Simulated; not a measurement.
# Hf2Te2Ge2, PBE: a self-consistent calculation at fixed positions

Program: an electronic-structure code (development build), plane waves with its own PAW datasets. The cell is strained, with displaced atoms. It was generated, and needn't be a real material.

## Input

Lengths are in Å, energies in eV and positions fractional. Keys for the starting density, mixing and convergence are left out.

```yaml
crystal:
  lattice:
    - [3.828561, -0.067377, -0.014472]
    - [-0.067377, 3.921209, 0.055456]
    - [-0.031786, 0.121802, 8.492702]
  atoms:
    - { symbol: Hf, position: [0.994587, 0.509615, 0.242717] }
    - { symbol: Hf, position: [0.515359, 0.993082, 0.755217] }
    - { symbol: Te, position: [0.999741, 0.478008, 0.634155] }
    - { symbol: Te, position: [0.507189, 0.983422, 0.373067] }
    - { symbol: Ge, position: [0.980345, 0.965596, 0.999829] }
    - { symbol: Ge, position: [0.491521, 0.482785, 0.992224] }
kpoints:
  mp_grid: { grid: [5, 5, 2], shift: [0.0, 0.5, 0.5] }
magnetization:
  spin_polarized: false
scf:
  occupations: { method: fermi_dirac, width: 0.0261 }
  lower_state_search: "off"
hamiltonian:
  pseudopotentials: { kind: paw }
  xc: pbe
basis:
  ecutwfc: 420
```

## Result

- Free energy: -53996.2887 eV per cell, -8999.3814 eV per atom (its zero depends on the PAW datasets)
- Energy extrapolated to zero smearing: -53996.2887 eV per cell
- Valence electrons: 112
- k-points at the start of the run: 25
- Spin: not polarised

Electrons near each atom are the smooth valence density's integral over a sphere (radii in Å: Hf 1.40, Te 1.40, Ge 1.40). The spheres may overlap, only waves up to 11 Å⁻¹ are summed, and the values aren't ionic charges.

| Atom | Electrons |
|---|---|
| Hf 1 | 23.96 |
| Hf 2 | 24.00 |
| Te 3 | 14.29 |
| Te 4 | 14.27 |
| Ge 5 | 13.12 |
| Ge 6 | 13.10 |

Long-wave Fourier components of the smooth valence density, as its integral over the cell times exp(-iG·r), in electrons:

| h k l | d, Å | Re | Im |
|---|---|---|---|
| 0 0 1 | 8.490 | 8.23 | 1.13 |
| 0 0 2 | 4.245 | -20.3 | 0.67 |
| 0 1 0 | 3.918 | -0.11 | 2.89 |
| 1 0 0 | 3.827 | 0.01 | 3.90 |
| 0 1 1 | 3.596 | 1.53 | 23.7 |
| 0 1 -1 | 3.520 | -3.09 | -20.7 |
| 1 0 -1 | 3.498 | 1.37 | 23.4 |
| 1 0 1 | 3.480 | -0.30 | -22.3 |
| 0 1 2 | 2.921 | -1.43 | 19.4 |
| 1 0 -2 | 2.852 | -0.43 | 19.9 |
| 0 1 -2 | 2.840 | 2.63 | -20.1 |
| 1 0 2 | 2.833 | -1.26 | -22.9 |
| 0 0 3 | 2.830 | 28.3 | 0.36 |
| 1 -1 0 | 2.786 | -31.7 | 1.86 |

This state isn't known to be the ground state.
